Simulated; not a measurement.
# TiO3Pb, r2SCANh: a self-consistent calculation at fixed positions

Program: an electronic-structure code (development build), plane waves with its own PAW datasets. The cell is a known structure type with other elements put in, then strained and with its atoms displaced. It was generated, and needn't be a real material.

## Input

Lengths are in Å, energies in eV and positions fractional. Keys for the starting density, mixing and convergence are left out.

```yaml
crystal:
  lattice:
    - [3.86597, 0.041866, -0.001649]
    - [0.041866, 3.863053, -0.022947]
    - [-0.001649, -0.022947, 3.846896]
  atoms:
    - { symbol: Ti, position: [0.494729, 0.494446, 0.502968], spin: 1.0 }
    - { symbol: O, position: [0.495256, 0.502064, 0.006777] }
    - { symbol: O, position: [0.011429, 0.50781, 0.490195] }
    - { symbol: O, position: [0.504536, 0.993915, 0.496928] }
    - { symbol: Pb, position: [0.002055, 0.989205, 0.002157] }
kpoints:
  mp_grid: { grid: [3, 3, 3], shift: [0, 0, 0] }
magnetization:
  spin_polarized: true
scf:
  occupations: { method: fermi_dirac, width: 0.1341 }
hamiltonian:
  pseudopotentials: { kind: paw }
  xc: r2scanh
basis:
  ecutwfc: 500
```

## Result

The hybrid ran on the mesh above. Its free energy and density were then corrected to a 5×5×5 mesh, by adding the change that an r2SCAN run showed between the two meshes.

- Free energy: -16133.4415 eV per cell, -3226.6883 eV per atom (its zero depends on the PAW datasets)
- Valence electrons: 44
- k-points at the start of the run: 14
- Spin: collinear, with every site's spin moment under 0.01 μB

Electrons near each atom are the smooth valence density's integral over a sphere (radii in Å: Ti 1.40, O 0.95, Pb 1.40). The spheres may overlap, only waves up to 11 Å⁻¹ are summed, and the values aren't ionic charges.

| Atom | Electrons |
|---|---|
| Ti 1 | 12.24 |
| O 2 | 5.80 |
| O 3 | 5.80 |
| O 4 | 5.80 |
| Pb 5 | 11.82 |

Long-wave Fourier components of the smooth valence density, as the integral over the cell of the density times exp(-iG·r), in electrons:

| h k l | d, Å | Re | Im |
|---|---|---|---|
| 1 0 0 | 3.865 | -4.34 | -0.78 |
| 0 1 0 | 3.862 | -4.35 | 0.83 |
| 0 0 1 | 3.847 | -4.33 | -0.60 |
| 1 1 0 | 2.762 | 9.19 | 1.38 |
| 0 1 -1 | 2.742 | 9.05 | 0.21 |
| 1 0 -1 | 2.728 | 9.09 | 0.41 |
| 1 0 1 | 2.726 | 9.06 | 0.00 |
| 0 1 1 | 2.709 | 9.00 | 0.51 |
| 1 -1 0 | 2.703 | 8.97 | 0.03 |
| 1 1 -1 | 2.253 | 10.4 | -0.60 |
| 1 1 1 | 2.234 | 10.4 | -0.27 |
| 1 -1 1 | 2.220 | 10.2 | -0.41 |
| 1 -1 -1 | 2.203 | 10.1 | -0.73 |
| 2 0 0 | 1.933 | 17.3 | -0.23 |

This state isn't known to be the ground state. A hybrid can settle in a wrong state on a partly filled d or f shell, so these values are doubtful.
